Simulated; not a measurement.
# N6La3V2, a composed functional: a self-consistent calculation at fixed positions

Program: an electronic-structure code (development build), plane waves with its own PAW datasets. The cell matches entry 1533194 of the Crystallography Open Database, at 0.988 times its volume per atom.

## Input

Lengths are in Å, energies in eV and positions fractional. Keys for the starting density, mixing and convergence are left out.

```yaml
crystal:
  lattice:
    - [-1.94477658, 1.94477658, 10.0675182]
    - [1.94477658, -1.94477658, 10.0675182]
    - [1.94477658, 1.94477658, -10.0675182]
  atoms:
    - { symbol: "N", position: [0.9129, 0.4129, 0.5] }
    - { symbol: "N", position: [0.4129, 0.9129, 0.5] }
    - { symbol: "N", position: [0.0871, 0.5871, 0.5] }
    - { symbol: "N", position: [0.5871, 0.0871, 0.5] }
    - { symbol: La, position: [0.0, 0.0, 0.0] }
    - { symbol: V, position: [0.3977, 0.3977, 0.0] }
    - { symbol: V, position: [0.6023, 0.6023, 0.0] }
    - { symbol: "N", position: [0.3051, 0.3051, 0.0] }
    - { symbol: "N", position: [0.6949, 0.6949, 0.0] }
    - { symbol: La, position: [0.8195, 0.8195, 0.0] }
    - { symbol: La, position: [0.1805, 0.1805, 0.0] }
kpoints:
  mp_grid: { grid: [5, 5, 6], shift: [0.5, 0.5, 0.0] }
magnetization:
  spin_polarized: false
scf:
  occupations: { method: fermi_dirac }
  lower_state_search: "off"
hamiltonian:
  pseudopotentials: { kind: paw }
  xc: { exchange: slater, correlation: lyp }
basis:
  ecutwfc: 420
```

## Result

- Free energy: -25915.0906 eV per cell, -2355.9173 eV per atom (its zero depends on the PAW datasets)
- Energy extrapolated to zero smearing: -25915.0440 eV per cell
- Valence electrons: 89
- k-points at the start of the run: 48
- Spin: not polarised

Electrons near each atom are the smooth valence density's integral over a sphere (radii in Å: N 1.02, La 1.40, V 1.40). The spheres may overlap, only waves up to 11 Å⁻¹ are summed, and the values aren't ionic charges.

| Atom | Electrons |
|---|---|
| N 1 | 4.85 |
| N 2 | 4.85 |
| N 3 | 4.85 |
| N 4 | 4.85 |
| La 5 | 8.30 |
| V 6 | 13.37 |
| V 7 | 13.37 |
| N 8 | 4.78 |
| N 9 | 4.78 |
| La 10 | 8.27 |
| La 11 | 8.27 |

Long-wave Fourier components of the smooth valence density, as its integral over the cell times exp(-iG·r), in electrons:

| h k l | d, Å | Re | Im |
|---|---|---|---|
| 1 1 -1 | 10.068 | 5.60 | 0.00 |
| 2 2 -2 | 5.034 | -22.1 | 0.00 |
| 0 1 -1 | 3.819 | -7.47 | 0.00 |
| 0 1 0 | 3.819 | -7.47 | 0.00 |
| 1 0 0 | 3.819 | -7.47 | 0.00 |
| 1 0 -1 | 3.819 | -7.47 | 0.00 |
| 1 2 -2 | 3.365 | 8.23 | 0.00 |
| 1 2 -1 | 3.365 | 8.23 | 0.00 |
| 2 1 -1 | 3.365 | 8.23 | 0.00 |
| 2 1 -2 | 3.365 | 8.23 | 0.00 |
| 3 3 -3 | 3.356 | -11.4 | 0.00 |
| 2 3 -3 | 2.798 | 18.6 | 0.00 |
| 2 3 -2 | 2.798 | 18.6 | 0.00 |
| 3 2 -2 | 2.798 | 18.6 | 0.00 |

This state isn't known to be the ground state.
